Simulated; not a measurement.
# PbSe, ωPBEh: a self-consistent calculation at fixed positions

Program: an electronic-structure code (development build), plane waves with its own PAW datasets. The cell matches entry 9000002 of the Crystallography Open Database, at 0.979 times its volume per atom.

## Input

Lengths are in Å, energies in eV and positions fractional. Keys for the starting density, mixing and convergence are left out.

```yaml
crystal:
  lattice:
    - [0.0, 3.04846, 3.04846]
    - [3.04846, 0.0, 3.04846]
    - [3.04846, 3.04846, 0.0]
  atoms:
    - { symbol: Pb, position: [0.0, 0.0, 0.0] }
    - { symbol: Se, position: [0.5, 0.5, 0.5] }
kpoints:
  mp_grid: { grid: [3, 3, 3], shift: [0, 0, 0] }
magnetization:
  spin_polarized: false
scf:
  occupations: { method: fermi_dirac }
hamiltonian:
  pseudopotentials: { kind: paw }
  xc: wpbeh
basis:
  ecutwfc: 420
```

## Result

The hybrid ran on the mesh above. Its free energy and density were then corrected to a 5×5×5 mesh, by adding the change that a PBE run showed between the two meshes.

- Free energy: -17369.1997 eV per cell, -8684.5998 eV per atom (its zero depends on the PAW datasets)
- Valence electrons: 30
- k-points at the start of the run: 4
- Spin: not polarised

Electrons near each atom are the smooth valence density's integral over a sphere (radii in Å: Pb 1.40, Se 1.40). The spheres may overlap, only waves up to 11 Å⁻¹ are summed, and the values aren't ionic charges.

| Atom | Electrons |
|---|---|
| Pb 1 | 11.84 |
| Se 2 | 14.97 |

Long-wave Fourier components of the smooth valence density, as its integral over the cell times exp(-iG·r), in electrons:

| h k l | d, Å | Re | Im |
|---|---|---|---|
| 0 0 1 | 3.520 | -3.39 | 0.00 |
| 0 1 0 | 3.520 | -3.39 | 0.00 |
| 1 0 0 | 3.520 | -3.39 | 0.00 |
| 1 1 1 | 3.520 | -3.39 | 0.00 |
| 0 1 1 | 3.049 | 18.6 | 0.00 |
| 1 0 1 | 3.049 | 18.6 | 0.00 |
| 1 1 0 | 3.049 | 18.6 | 0.00 |
| 0 1 -1 | 2.156 | 13.2 | 0.00 |
| 1 0 -1 | 2.156 | 13.2 | 0.00 |
| 1 1 2 | 2.156 | 13.2 | 0.00 |
| 1 -1 0 | 2.156 | 13.2 | 0.00 |
| 1 2 1 | 2.156 | 13.2 | 0.00 |
| 2 1 1 | 2.156 | 13.2 | 0.00 |
| 0 1 2 | 1.838 | -3.39 | 0.00 |

This state isn't known to be the ground state.
